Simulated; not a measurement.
# Cs2Yb2S4, PBE +U: a self-consistent calculation at fixed positions

Program: an electronic-structure code (development build), plane waves with its own PAW datasets. The cell is a slab in vacuum. It was generated, and needn't be a real material.

## Input

Lengths are in Å, energies in eV and positions fractional. Keys for the starting density, mixing and convergence are left out.

```yaml
crystal:
  lattice:
    - [15.856203, 0.0, 0.0]
    - [-0.021424, -4.211375, 0.0]
    - [0.0, 0.0, 20.06804972]
  atoms:
    - { symbol: Cs, position: [0.246136, 0.706766, 0.56683922] }
    - { symbol: Cs, position: [0.739811, 0.736247, 0.42355885] }
    - { symbol: Yb, position: [0.995672, 0.274901, 0.49240926], spin: 1.0 }
    - { symbol: Yb, position: [0.498535, 0.245041, 0.4934185], spin: -1.0 }
    - { symbol: S, position: [0.593468, 0.737236, 0.57644115] }
    - { symbol: S, position: [0.101829, 0.795866, 0.43939371] }
    - { symbol: S, position: [0.912633, 0.80496, 0.573789] }
    - { symbol: S, position: [0.424561, 0.730177, 0.44910197] }
kpoints:
  mp_grid: { grid: [2, 4, 1], shift: [0.0, 0.0, 0.0] }
magnetization:
  spin_polarized: true
scf:
  occupations: { method: methfessel_paxton, width: 0.0567 }
hamiltonian:
  pseudopotentials: { kind: paw }
  xc: pbe
  hubbard:
    sites: [{ species: Yb, l: f, u_eff: 7.02 }]
    projectors: all-electron-ortho-atomic
efield:
  axis: 3
  dipole_correction: true
  amplitude: 0.296
basis:
  ecutwfc: 420
```

## Result

- Free energy: -42542.9831 eV per cell, -5317.8729 eV per atom (its zero depends on the PAW datasets)
- Energy extrapolated to zero smearing: -42542.9828 eV per cell
- Valence electrons: 90
- k-points at the start of the run: 6
- Spin: collinear
- Total spin moment of the cell: about 0.0 μB

Electrons near each atom are the smooth valence density's integral over a sphere (radii in Å: Cs 1.40, Yb 1.40, S 1.32). The spheres may overlap, only waves up to 11 Å⁻¹ are summed, and the values aren't ionic charges. The spin moments are the program's own, from other spheres that don't overlap.

| Atom | Electrons | Spin moment, μB |
|---|---|---|
| Cs 1 | 6.67 | 0.00 |
| Cs 2 | 6.66 | 0.01 |
| Yb 3 | 22.00 | 0.08 |
| Yb 4 | 22.12 | -0.12 |
| S 5 | 4.98 | -0.61 |
| S 6 | 5.12 | 0.29 |
| S 7 | 5.02 | 0.45 |
| S 8 | 5.30 | -0.16 |

Long-wave Fourier components of the smooth valence density, as its integral over the cell times exp(-iG·r), in electrons:

| h k l | d, Å | Re | Im |
|---|---|---|---|
| 0 0 1 | 20.068 | -84.7 | -1.33 |
| 1 0 0 | 15.856 | -0.72 | 0.49 |
| 1 0 1 | 12.441 | 2.31 | 0.07 |
| 1 0 -1 | 12.441 | -0.85 | -0.02 |
| 0 0 2 | 10.034 | 70.9 | 2.92 |
| 1 0 2 | 8.479 | -3.23 | -1.40 |
| 1 0 -2 | 8.479 | 1.74 | -1.13 |
| 2 0 0 | 7.928 | 39.7 | -0.67 |
| 2 0 1 | 7.373 | -40.6 | -0.81 |
| 2 0 -1 | 7.373 | -39.3 | 1.40 |
| 0 0 3 | 6.689 | -53.0 | -4.92 |
| 2 0 2 | 6.221 | 41.5 | 3.35 |
| 2 0 -2 | 6.221 | 39.5 | -2.04 |
| 1 0 3 | 6.163 | 3.13 | 2.78 |

This state isn't known to be the ground state.
